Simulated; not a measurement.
# Ge2Y2Au2, a composed functional: a self-consistent calculation at fixed positions

Program: an electronic-structure code (development build), plane waves with its own PAW datasets. The cell is a known structure type with other elements put in, then strained and with its atoms displaced. It was generated, and needn't be a real material.

## Input

Lengths are in Å, energies in eV and positions fractional. Keys for the starting density, mixing and convergence are left out.

```yaml
crystal:
  lattice:
    - [2.239748, 3.877699, -0.005507]
    - [-2.241491, 3.878705, 0.001192]
    - [-0.010654, -0.003962, 7.106299]
  atoms:
    - { symbol: Ge, position: [0.655681, 0.642891, 0.47698] }
    - { symbol: Ge, position: [0.326705, 0.322606, 0.962668] }
    - { symbol: "Y", position: [0.028071, 0.966184, 0.239528] }
    - { symbol: "Y", position: [0.012674, 0.969864, 0.75067] }
    - { symbol: Au, position: [0.645387, 0.705831, 0.068523] }
    - { symbol: Au, position: [0.216084, 0.369701, 0.505882] }
kpoints:
  mp_grid: { grid: [5, 5, 3], shift: [0.0, 0.0, 0.5] }
magnetization:
  spin_polarized: false
scf:
  occupations: { method: cold, width: 0.2803 }
  lower_state_search: "off"
hamiltonian:
  pseudopotentials: { kind: paw }
  xc: { exchange: { b88: 0.4, rpw86: 0.6 }, correlation: vwn5 }
basis:
  ecutwfc: 420
```

## Result

- Free energy: -43167.9001 eV per cell, -7194.6500 eV per atom (its zero depends on the PAW datasets)
- Energy extrapolated to zero smearing: -43167.9007 eV per cell
- Valence electrons: 88
- k-points at the start of the run: 38
- Spin: not polarised

Electrons near each atom are the smooth valence density's integral over a sphere (radii in Å: Ge 1.40, Y 1.40, Au 1.40). The spheres may overlap, only waves up to 11 Å⁻¹ are summed, and the values aren't ionic charges.

| Atom | Electrons |
|---|---|
| Ge 1 | 13.45 |
| Ge 2 | 13.16 |
| Y 3 | 9.06 |
| Y 4 | 8.92 |
| Au 5 | 18.10 |
| Au 6 | 18.19 |

Long-wave Fourier components of the smooth valence density, as the integral over the cell of the density times exp(-iG·r), in electrons:

| h k l | d, Å | Re | Im |
|---|---|---|---|
| 0 0 1 | 7.106 | -1.10 | -5.44 |
| 0 1 0 | 3.881 | -12.1 | 4.72 |
| 1 0 0 | 3.879 | -3.58 | -5.06 |
| 1 1 0 | 3.878 | -16.9 | -4.76 |
| 0 0 2 | 3.553 | 29.2 | -4.04 |
| 1 0 -1 | 3.410 | -16.1 | 1.23 |
| 0 1 1 | 3.409 | 17.1 | 4.76 |
| 1 1 -1 | 3.406 | 10.2 | 0.15 |
| 0 1 -1 | 3.403 | -1.12 | 2.74 |
| 1 1 1 | 3.403 | -6.85 | 3.69 |
| 1 0 1 | 3.401 | -0.86 | 7.62 |
| 1 0 -2 | 2.624 | -26.0 | -4.25 |
| 0 1 2 | 2.623 | -17.6 | -4.55 |
| 1 1 -2 | 2.621 | -22.1 | -4.08 |

This state isn't known to be the ground state.
